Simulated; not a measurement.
# Li3GdTi2, PBE: a self-consistent calculation at fixed positions

Program: an electronic-structure code (development build), plane waves with its own PAW datasets. The cell is a known structure type with other elements put in, at an estimated volume. It was generated, and needn't be a real material.

## Input

Lengths are in Å, energies in eV and positions fractional. Keys for the starting density, mixing and convergence are left out.

```yaml
crystal:
  lattice:
    - [4.19725437, 0.0, 0.0]
    - [-2.09862718, 3.6349329, 0.0]
    - [0.0, 0.0, 6.73480291]
  atoms:
    - { symbol: Li, position: [0.3333, 0.6667, 0.646] }
    - { symbol: Li, position: [0.6667, 0.3333, 0.354] }
    - { symbol: Li, position: [0.0, 0.0, 0.5] }
    - { symbol: Gd, position: [0.0, 0.0, 0.0], spin: 7, spin_axis: [0.44721, 0.0, 0.89443] }
    - { symbol: Ti, position: [0.3333, 0.6667, 0.25575], spin: 1, spin_axis: [0.44721, 0.0, -0.89443] }
    - { symbol: Ti, position: [0.6667, 0.3333, 0.74425], spin: 1, spin_axis: [0.44721, 0.0, 0.89443] }
kpoints:
  mp_grid: { grid: [5, 5, 3], shift: [0.0, 0.0, 0.0] }
magnetization:
  noncollinear: true
  spin_orbit: false
scf:
  occupations: { method: fermi_dirac }
hamiltonian:
  pseudopotentials: { kind: paw }
  xc: pbe
basis:
  ecutwfc: 420
```

## Result

- Free energy: -14941.5830 eV per cell, -2490.2638 eV per atom (its zero depends on the PAW datasets)
- Energy extrapolated to zero smearing: -14941.4680 eV per cell
- Valence electrons: 51
- k-points at the start of the run: 24
- Spin: spinor wavefunctions
- Total spin moment of the cell: about (4.4, 0.0, 7.6) μB

Electrons near each atom are the smooth valence density's integral over a sphere (radii in Å: Li 1.40, Gd 1.40, Ti 1.40). The spheres may overlap, only waves up to 11 Å⁻¹ are summed, and the values aren't ionic charges. The spin moments are the program's own, under a smooth weight round each atom that overlaps its neighbours', so an atom can show some of a neighbour's spin and they needn't add up to the total.

| Atom | Electrons | Spin moment (x, y, z), μB |
|---|---|---|
| Li 1 | 3.13 | -0.04, 0.00, 0.05 |
| Li 2 | 3.13 | 0.07, 0.00, -0.01 |
| Li 3 | 3.01 | 0.00, 0.00, -0.01 |
| Gd 4 | 15.90 | 3.45, 0.00, 5.95 |
| Ti 5 | 10.78 | 0.90, 0.00, -0.03 |
| Ti 6 | 10.78 | -0.47, 0.00, 0.77 |

Long-wave Fourier components of the smooth valence density, as its integral over the cell times exp(-iG·r), in electrons:

| h k l | d, Å | Re | Im |
|---|---|---|---|
| 0 0 1 | 6.735 | 9.10 | 0.00 |
| 1 0 0 | 3.635 | 3.77 | 0.00 |
| 0 1 0 | 3.635 | 3.77 | 0.00 |
| 1 -1 0 | 3.635 | 3.76 | 0.00 |
| 0 0 2 | 3.367 | -3.34 | 0.00 |
| 1 0 1 | 3.199 | -0.04 | 0.00 |
| 1 0 -1 | 3.199 | 20.9 | 0.00 |
| 0 1 1 | 3.199 | 20.9 | 0.00 |
| 0 1 -1 | 3.199 | -0.04 | 0.00 |
| 1 -1 1 | 3.199 | 20.9 | 0.00 |
| 1 -1 -1 | 3.199 | -0.03 | 0.00 |
| 1 0 2 | 2.470 | 14.8 | 0.00 |
| 1 0 -2 | 2.470 | 18.7 | 0.00 |
| 0 1 2 | 2.470 | 18.7 | 0.00 |

This state isn't known to be the ground state.
